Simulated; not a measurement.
# Zn8Cl4N4, r2SCAN: a self-consistent calculation at fixed positions

Program: an electronic-structure code (development build), plane waves with its own PAW datasets. The cell is strained, with displaced atoms. It was generated, and needn't be a real material.

## Input

Lengths are in Å, energies in eV and positions fractional. Keys for the starting density, mixing and convergence are left out.

```yaml
crystal:
  lattice:
    - [6.138078, 0.03173, -0.085149]
    - [0.03823, 7.260444, -0.000906]
    - [-0.082415, -0.000728, 5.854051]
  atoms:
    - { symbol: Zn, position: [0.381551, 0.325588, 0.674891] }
    - { symbol: Zn, position: [0.620634, 0.67931, 0.169011] }
    - { symbol: Zn, position: [0.128677, 0.82688, 0.1814] }
    - { symbol: Zn, position: [0.87454, 0.175535, 0.672947] }
    - { symbol: Zn, position: [0.031206, 0.447103, 0.325312] }
    - { symbol: Zn, position: [0.966865, 0.547827, 0.82439] }
    - { symbol: Zn, position: [0.466703, 0.946152, 0.817628] }
    - { symbol: Zn, position: [0.534213, 0.054792, 0.309397] }
    - { symbol: Cl, position: [0.580044, 0.621884, 0.628102] }
    - { symbol: Cl, position: [0.432595, 0.376805, 0.120638] }
    - { symbol: Cl, position: [0.919071, 0.123217, 0.127502] }
    - { symbol: Cl, position: [0.092471, 0.878383, 0.616499] }
    - { symbol: "N", position: [0.075635, 0.378466, 0.623978] }
    - { symbol: "N", position: [0.920105, 0.630961, 0.124553] }
    - { symbol: "N", position: [0.423063, 0.876668, 0.120538] }
    - { symbol: "N", position: [0.565832, 0.129069, 0.629354] }
kpoints:
  mp_grid: { grid: [3, 3, 3], shift: [0.5, 0.5, 0.0] }
magnetization:
  spin_polarized: false
scf:
  occupations: { method: fermi_dirac }
  lower_state_search: "off"
hamiltonian:
  pseudopotentials: { kind: paw }
  xc: r2scan
basis:
  ecutwfc: 500
```

## Result

- Free energy: -32488.7200 eV per cell, -2030.5450 eV per atom (its zero depends on the PAW datasets)
- Energy extrapolated to zero smearing: -32488.7200 eV per cell
- Valence electrons: 144
- k-points at the start of the run: 14
- Spin: not polarised

Electrons near each atom are the smooth valence density's integral over a sphere (radii in Å: Zn 1.40, Cl 1.28, N 1.02). The spheres may overlap, only waves up to 11 Å⁻¹ are summed, and the values aren't ionic charges.

| Atom | Electrons |
|---|---|
| Zn 1 | 11.78 |
| Zn 2 | 11.73 |
| Zn 3 | 11.66 |
| Zn 4 | 11.53 |
| Zn 5 | 11.81 |
| Zn 6 | 11.83 |
| Zn 7 | 11.84 |
| Zn 8 | 11.75 |
| Cl 9 | 6.25 |
| Cl 10 | 6.25 |
| Cl 11 | 6.24 |
| Cl 12 | 6.25 |
| N 13 | 5.06 |
| N 14 | 5.01 |
| N 15 | 5.10 |
| N 16 | 5.05 |

Long-wave Fourier components of the smooth valence density, as its integral over the cell times exp(-iG·r), in electrons:

| h k l | d, Å | Re | Im |
|---|---|---|---|
| 0 1 0 | 7.260 | 0.15 | -0.32 |
| 1 0 0 | 6.136 | -1.31 | 0.01 |
| 0 0 1 | 5.852 | 0.37 | -0.17 |
| 1 1 0 | 4.711 | -21.2 | -1.01 |
| 1 -1 0 | 4.662 | -23.0 | -0.76 |
| 0 1 -1 | 4.556 | -18.4 | 21.4 |
| 0 1 1 | 4.556 | 19.0 | 18.9 |
| 1 0 -1 | 4.295 | -1.70 | 1.74 |
| 1 0 1 | 4.177 | -1.39 | 0.44 |
| 1 1 -1 | 3.709 | 1.93 | -7.44 |
| 1 -1 -1 | 3.685 | 3.58 | -7.26 |
| 1 1 1 | 3.632 | -3.83 | -8.28 |
| 0 2 0 | 3.630 | 7.53 | 0.91 |
| 1 -1 1 | 3.610 | -3.35 | -7.05 |

This state isn't known to be the ground state.
